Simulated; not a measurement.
# Rh3C, PBE +U: a self-consistent calculation at fixed positions

Program: an electronic-structure code (development build), plane waves with its own PAW datasets. The cell is a known structure type with other elements put in, then strained and with its atoms displaced. It was generated, and needn't be a real material.

## Input

Lengths are in Å, energies in eV and positions fractional. Keys for the starting density, mixing and convergence are left out.

```yaml
crystal:
  lattice:
    - [3.633214, 0.019974, -0.024284]
    - [0.019974, 3.761454, 0.063818]
    - [-0.024284, 0.063818, 3.637714]
  atoms:
    - { symbol: Rh, position: [0.049152, 0.425335, 0.469438] }
    - { symbol: Rh, position: [0.506631, 0.0621, 0.498872] }
    - { symbol: Rh, position: [0.452399, 0.454522, 0.995498] }
    - { symbol: C, position: [0.983574, 0.976115, 0.98373] }
kpoints:
  mp_grid: { grid: [5, 5, 5], shift: [0.0, 0.0, 0.5] }
magnetization:
  spin_polarized: true
scf:
  occupations: { method: fermi_dirac, width: 0.0134 }
hamiltonian:
  pseudopotentials: { kind: paw }
  xc: pbe
  hubbard:
    projectors: all-electron-ortho-atomic
    sites: [{ species: Rh, l: d, u_eff: 2.45 }]
basis:
  ecutwfc: 420
```

## Result

- Free energy: -19446.5479 eV per cell, -4861.6370 eV per atom (its zero depends on the PAW datasets)
- Energy extrapolated to zero smearing: -19446.5468 eV per cell
- Valence electrons: 55
- k-points at the start of the run: 63
- Spin: collinear
- Total spin moment of the cell: about 0.1 μB

Electrons near each atom are the smooth valence density's integral over a sphere (radii in Å: Rh 1.40, C 1.06). The spheres may overlap, only waves up to 11 Å⁻¹ are summed, and the values aren't ionic charges. The spin moments are the program's own, from other spheres that don't overlap.

| Atom | Electrons | Spin moment, μB |
|---|---|---|
| Rh 1 | 17.02 | 0.01 |
| Rh 2 | 16.97 | 0.01 |
| Rh 3 | 16.83 | 0.01 |
| C 4 | 3.24 | 0.00 |

Long-wave Fourier components of the smooth valence density, as its integral over the cell times exp(-iG·r), in electrons:

| h k l | d, Å | Re | Im |
|---|---|---|---|
| 0 1 0 | 3.760 | -8.90 | -13.6 |
| 0 0 1 | 3.636 | -9.39 | -1.81 |
| 1 0 0 | 3.633 | -9.65 | -6.59 |
| 0 1 1 | 2.660 | -8.63 | 7.04 |
| 1 1 0 | 2.627 | -8.26 | 8.22 |
| 1 -1 0 | 2.598 | -4.25 | 3.39 |
| 1 0 -1 | 2.588 | -6.05 | 1.54 |
| 0 1 -1 | 2.570 | -6.78 | 3.89 |
| 1 0 1 | 2.553 | -6.91 | -1.83 |
| 1 -1 -1 | 2.148 | 19.9 | -3.94 |
| 1 1 1 | 2.144 | 20.9 | 4.21 |
| 1 1 -1 | 2.115 | 21.2 | 0.73 |
| 1 -1 1 | 2.081 | 20.8 | -1.10 |
| 0 2 0 | 1.880 | 13.7 | 4.11 |

This state isn't known to be the ground state.
